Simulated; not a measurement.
# Cu4Zn2Si2S8, PBEsol: a self-consistent calculation at fixed positions

Program: an electronic-structure code (development build), plane waves with its own PAW datasets. The cell is a slab in vacuum. It was generated, and needn't be a real material.

## Input

Lengths are in Å, energies in eV and positions fractional. Keys for the starting density, mixing and convergence are left out.

```yaml
crystal:
  lattice:
    - [8.866201, 0.0, 0.0]
    - [-0.008748, -7.436083, 0.0]
    - [0.0, 0.0, 20.35952495]
  atoms:
    - { symbol: Cu, position: [0.325083, 0.249099, 0.45326877] }
    - { symbol: Cu, position: [0.867147, 0.246617, 0.42020923] }
    - { symbol: Cu, position: [0.324635, 0.748345, 0.4556742] }
    - { symbol: Cu, position: [0.879273, 0.724804, 0.41749501] }
    - { symbol: Zn, position: [0.608375, 0.989887, 0.5303886] }
    - { symbol: Zn, position: [0.032887, 0.516749, 0.56026197] }
    - { symbol: Si, position: [0.068282, 0.006026, 0.55087245] }
    - { symbol: Si, position: [0.630757, 0.493242, 0.53421401] }
    - { symbol: S, position: [0.444523, 0.022433, 0.4276261] }
    - { symbol: S, position: [0.838677, 0.517595, 0.48956713] }
    - { symbol: S, position: [0.905008, 0.009665, 0.4746556] }
    - { symbol: S, position: [0.464224, 0.499598, 0.45399864] }
    - { symbol: S, position: [0.61791, 0.262545, 0.58250499] }
    - { symbol: S, position: [0.185447, 0.252884, 0.55911511] }
    - { symbol: S, position: [0.612194, 0.755047, 0.57343304] }
    - { symbol: S, position: [0.168238, 0.774298, 0.54736519] }
kpoints:
  mp_grid: { grid: [2, 3, 1], shift: [0.0, 0.5, 0.0] }
magnetization:
  spin_polarized: false
scf:
  occupations: { method: gaussian, width: 0.0909 }
  lower_state_search: "off"
hamiltonian:
  pseudopotentials: { kind: paw }
  xc: pbesol
efield:
  axis: 3
  dipole_correction: true
  amplitude: -0.092
basis:
  ecutwfc: 420
```

## Result

- Free energy: -41237.4605 eV per cell, -2577.3413 eV per atom (its zero depends on the PAW datasets)
- Energy extrapolated to zero smearing: -41237.4510 eV per cell
- Valence electrons: 156
- k-points at the start of the run: 4
- Spin: not polarised

Electrons near each atom are the smooth valence density's integral over a sphere (radii in Å: Cu 1.40, Zn 1.40, Si 1.40, S 1.32). The spheres may overlap, only waves up to 11 Å⁻¹ are summed, and the values aren't ionic charges.

| Atom | Electrons |
|---|---|
| Cu 1 | 18.73 |
| Cu 2 | 18.38 |
| Cu 3 | 18.50 |
| Cu 4 | 18.32 |
| Zn 5 | 11.61 |
| Zn 6 | 11.28 |
| Si 7 | 4.03 |
| Si 8 | 4.34 |
| S 9 | 5.39 |
| S 10 | 5.66 |
| S 11 | 5.54 |
| S 12 | 5.46 |
| S 13 | 5.51 |
| S 14 | 5.35 |
| S 15 | 5.69 |
| S 16 | 5.60 |

Long-wave Fourier components of the smooth valence density, as its integral over the cell times exp(-iG·r), in electrons:

| h k l | d, Å | Re | Im |
|---|---|---|---|
| 0 0 1 | 20.360 | -143 | -16.5 |
| 0 0 2 | 10.180 | 109 | 29.4 |
| 1 0 0 | 8.866 | 5.03 | 1.44 |
| 1 0 1 | 8.129 | -1.07 | -3.61 |
| 1 0 -1 | 8.129 | -5.49 | 4.89 |
| 0 1 0 | 7.436 | -1.82 | 0.81 |
| 0 1 1 | 6.985 | 1.09 | -2.70 |
| 0 1 -1 | 6.985 | 1.72 | 0.61 |
| 0 0 3 | 6.787 | -63.3 | -36.2 |
| 1 0 2 | 6.686 | -4.07 | 0.28 |
| 1 0 -2 | 6.686 | 1.09 | -12.1 |
| 0 1 2 | 6.005 | 0.73 | 4.31 |
| 0 1 -2 | 6.005 | -1.13 | -1.05 |
| 1 -1 0 | 5.701 | -13.9 | -0.81 |

This state isn't known to be the ground state.
